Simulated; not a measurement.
# NSnPr3, PBE +U: a self-consistent calculation at fixed positions

Program: an electronic-structure code (development build), plane waves with its own PAW datasets. The cell is a known structure type with other elements put in, at an estimated volume. It was generated, and needn't be a real material.

## Input

Lengths are in Å, energies in eV and positions fractional. Keys for the starting density, mixing and convergence are left out.

```yaml
crystal:
  lattice:
    - [5.09486158, 0.0, 0.0]
    - [0.0, 5.09486158, 0.0]
    - [0.0, 0.0, 5.09486158]
  atoms:
    - { symbol: "N", position: [0.5, 0.5, 0.5], spin: 0.0 }
    - { symbol: Sn, position: [0.0, 0.0, 0.0], spin: 0.0 }
    - { symbol: Pr, position: [0.0, 0.5, 0.5], spin: 2.0 }
    - { symbol: Pr, position: [0.5, 0.0, 0.5], spin: 2.0 }
    - { symbol: Pr, position: [0.5, 0.5, 0.0], spin: 2.0 }
kpoints:
  mp_grid: { grid: [4, 4, 4], shift: [0.0, 0.0, 0.0] }
magnetization:
  spin_polarized: true
scf:
  occupations: { method: fermi_dirac, width: 0.0141 }
hamiltonian:
  pseudopotentials: { kind: paw }
  xc: pbe
  hubbard:
    projectors: all-electron-ortho-atomic
    sites: [{ species: Pr, l: f, u: 2.94, j: 0.54 }]
basis:
  ecutwfc: 420
```

## Result

- Free energy: -27216.1992 eV per cell, -5443.2398 eV per atom (its zero depends on the PAW datasets)
- Energy extrapolated to zero smearing: -27216.1964 eV per cell
- Valence electrons: 58
- k-points at the start of the run: 36 (the crystal's symmetry wasn't imposed)
- Spin: collinear
- Total spin moment of the cell: about 7.0 μB

Electrons near each atom are the smooth valence density's integral over a sphere (radii in Å: N 1.02, Sn 1.40, Pr 1.40). The spheres may overlap, only waves up to 11 Å⁻¹ are summed, and the values aren't ionic charges. The spin moments are the program's own, from other spheres that don't overlap.

| Atom | Electrons | Spin moment, μB |
|---|---|---|
| N 1 | 4.77 | -0.11 |
| Sn 2 | 12.24 | -0.07 |
| Pr 3 | 10.46 | 2.09 |
| Pr 4 | 10.47 | 2.12 |
| Pr 5 | 10.47 | 2.12 |

Long-wave Fourier components of the smooth valence density, as its integral over the cell times exp(-iG·r), in electrons:

| h k l | d, Å | Re | Im |
|---|---|---|---|
| 0 0 1 | 5.095 | -2.44 | 0.00 |
| 0 1 0 | 5.095 | -2.44 | 0.00 |
| 1 0 0 | 5.095 | -2.46 | 0.00 |
| 0 1 1 | 3.603 | 6.37 | 0.00 |
| 0 1 -1 | 3.603 | 6.37 | 0.00 |
| 1 0 1 | 3.603 | 6.40 | 0.00 |
| 1 0 -1 | 3.603 | 6.40 | 0.00 |
| 1 1 0 | 3.603 | 6.40 | 0.00 |
| 1 -1 0 | 3.603 | 6.40 | 0.00 |
| 1 1 1 | 2.942 | 20.9 | 0.00 |
| 1 1 -1 | 2.942 | 20.9 | 0.00 |
| 1 -1 1 | 2.942 | 20.9 | 0.00 |
| 1 -1 -1 | 2.942 | 20.9 | 0.00 |
| 0 0 2 | 2.547 | 22.9 | 0.00 |

A later search on this cell and these settings reached a lower state, so the state above isn't the ground state. An open f shell has many self-consistent states, and a run often ends in a higher one.
